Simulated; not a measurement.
# As4Zr4Ti9, PBE: a self-consistent calculation at fixed positions

Program: an electronic-structure code (development build), plane waves with its own PAW datasets. The system is an isolated atom, molecule or cluster in a periodic box.

## Input

Lengths are in Å, energies in eV and positions fractional. Keys for the starting density, mixing and convergence are left out.

```yaml
crystal:
  lattice:
    - [17.596052, 0.0, 0.0]
    - [0.0, 15.583142, 0.0]
    - [0.0, 0.0, 17.499989]
  atoms:
    - { symbol: As, position: [0.471366271, 0.399472618, 0.373030072] }
    - { symbol: Zr, position: [0.398671615, 0.664559323, 0.554644824] }
    - { symbol: Zr, position: [0.392439372, 0.328370224, 0.500218435] }
    - { symbol: Ti, position: [0.365544009, 0.519300146, 0.422482636] }
    - { symbol: Ti, position: [0.290806128, 0.492762786, 0.555695684] }
    - { symbol: As, position: [0.524610312, 0.352934992, 0.582834676] }
    - { symbol: Ti, position: [0.422342755, 0.47177328, 0.629679928] }
    - { symbol: Ti, position: [0.444387355, 0.542997395, 0.292402466] }
    - { symbol: Zr, position: [0.608429951, 0.671629776, 0.500812204] }
    - { symbol: As, position: [0.477106293, 0.643161461, 0.41579473] }
    - { symbol: Zr, position: [0.602254088, 0.332768586, 0.443328906] }
    - { symbol: Ti, position: [0.579183526, 0.52410373, 0.368913995] }
    - { symbol: Ti, position: [0.499033443, 0.498153268, 0.499793366] }
    - { symbol: As, position: [0.532487607, 0.598278709, 0.623321352] }
    - { symbol: Ti, position: [0.632680137, 0.479778763, 0.576212971] }
    - { symbol: Ti, position: [0.556287881, 0.45353598, 0.707597534] }
    - { symbol: Ti, position: [0.709193872, 0.507152972, 0.444559368] }
kpoints:
  mp_grid: { grid: [1, 1, 1], shift: [0.0, 0.0, 0.0] }
magnetization:
  spin_polarized: false
scf:
  occupations: { method: fermi_dirac, width: 0.0167 }
  lower_state_search: "off"
hamiltonian:
  pseudopotentials: { kind: paw }
  xc: pbe
basis:
  ecutwfc: 420
```

## Result

- Free energy: -58636.8269 eV per cell, -3449.2251 eV per atom (its zero depends on the PAW datasets)
- Energy extrapolated to zero smearing: -58636.7991 eV per cell
- Valence electrons: 216
- k-points at the start of the run: 1
- Spin: not polarised

Electrons near each atom are the smooth valence density's integral over a sphere (radii in Å: As 1.40, Zr 1.40, Ti 1.40). The spheres may overlap, only waves up to 11 Å⁻¹ are summed, and the values aren't ionic charges.

| Atom | Electrons |
|---|---|
| As 1 | 14.14 |
| Zr 2 | 9.87 |
| Zr 3 | 9.88 |
| Ti 4 | 10.78 |
| Ti 5 | 10.63 |
| As 6 | 14.16 |
| Ti 7 | 10.81 |
| Ti 8 | 10.72 |
| Zr 9 | 9.89 |
| As 10 | 14.16 |
| Zr 11 | 9.87 |
| Ti 12 | 10.81 |
| Ti 13 | 11.06 |
| As 14 | 14.16 |
| Ti 15 | 10.80 |
| Ti 16 | 10.71 |
| Ti 17 | 10.63 |

Long-wave Fourier components of the smooth valence density, as its integral over the cell times exp(-iG·r), in electrons:

| h k l | d, Å | Re | Im |
|---|---|---|---|
| 1 0 0 | 17.596 | -172 | 0.60 |
| 0 0 1 | 17.500 | -169 | -0.57 |
| 0 1 0 | 15.583 | -169 | -1.25 |
| 1 0 1 | 12.408 | 129 | 0.05 |
| 1 0 -1 | 12.408 | 132 | -0.94 |
| 1 1 0 | 11.666 | 133 | 0.87 |
| 1 -1 0 | 11.666 | 131 | -1.45 |
| 0 1 1 | 11.638 | 132 | 1.29 |
| 0 1 -1 | 11.638 | 125 | 0.20 |
| 1 1 1 | 9.707 | -97.9 | -1.14 |
| 1 1 -1 | 9.707 | -95.1 | 0.12 |
| 1 -1 1 | 9.707 | -92.2 | 0.56 |
| 1 -1 -1 | 9.707 | -103 | 1.21 |
| 2 0 0 | 8.798 | 83.6 | -1.07 |

This state isn't known to be the ground state.
